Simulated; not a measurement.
# Hg2P2Sc, r2SCAN: a self-consistent calculation at fixed positions

Program: an electronic-structure code (development build), plane waves with its own PAW datasets. The cell is a known structure type with other elements put in, then strained and with its atoms displaced. It was generated, and needn't be a real material.

## Input

Lengths are in Å, energies in eV and positions fractional. Keys for the starting density, mixing and convergence are left out.

```yaml
crystal:
  lattice:
    - [2.134226, 3.664886, 0.050355]
    - [-2.195212, 3.700096, 0.011205]
    - [0.065434, 0.059404, 7.327079]
  atoms:
    - { symbol: Hg, position: [0.371279, 0.306116, 0.646367] }
    - { symbol: Hg, position: [0.71673, 0.570051, 0.385803] }
    - { symbol: P, position: [0.342653, 0.322993, 0.261504] }
    - { symbol: P, position: [0.692594, 0.635746, 0.730516] }
    - { symbol: Sc, position: [0.050888, 0.942242, 0.987887] }
kpoints:
  mp_grid: { grid: [5, 5, 3], shift: [0.5, 0.5, 0.0] }
magnetization:
  spin_polarized: false
scf:
  occupations: { method: fermi_dirac }
  lower_state_search: "off"
hamiltonian:
  pseudopotentials: { kind: paw }
  xc: r2scan
basis:
  ecutwfc: 500
```

## Result

- Free energy: -31314.2355 eV per cell, -6262.8471 eV per atom (its zero depends on the PAW datasets)
- Energy extrapolated to zero smearing: -31314.1764 eV per cell
- Valence electrons: 61
- k-points at the start of the run: 38
- Spin: not polarised

Electrons near each atom are the smooth valence density's integral over a sphere (radii in Å: Hg 1.40, P 1.39, Sc 1.40). The spheres may overlap, only waves up to 11 Å⁻¹ are summed, and the values aren't ionic charges.

| Atom | Electrons |
|---|---|
| Hg 1 | 18.73 |
| Hg 2 | 18.74 |
| P 3 | 4.49 |
| P 4 | 4.62 |
| Sc 5 | 9.16 |

Long-wave Fourier components of the smooth valence density, as its integral over the cell times exp(-iG·r), in electrons:

| h k l | d, Å | Re | Im |
|---|---|---|---|
| 0 0 1 | 7.325 | -16.0 | 3.20 |
| 0 1 0 | 3.759 | -14.3 | -5.22 |
| 1 0 0 | 3.705 | -8.49 | 1.61 |
| 1 1 0 | 3.682 | -5.00 | -0.81 |
| 0 0 2 | 3.663 | 0.20 | 1.25 |
| 0 1 -1 | 3.354 | 8.46 | 1.35 |
| 1 0 1 | 3.338 | 27.1 | -11.0 |
| 0 1 1 | 3.334 | 28.7 | 10.1 |
| 1 1 1 | 3.312 | -1.72 | 0.85 |
| 1 0 -1 | 3.275 | 1.39 | -1.61 |
| 1 1 -1 | 3.268 | 27.0 | 5.01 |
| 1 0 2 | 2.636 | -9.74 | 7.71 |
| 0 1 -2 | 2.633 | 20.7 | 10.8 |
| 1 1 2 | 2.619 | 27.4 | -0.76 |

This state isn't known to be the ground state.
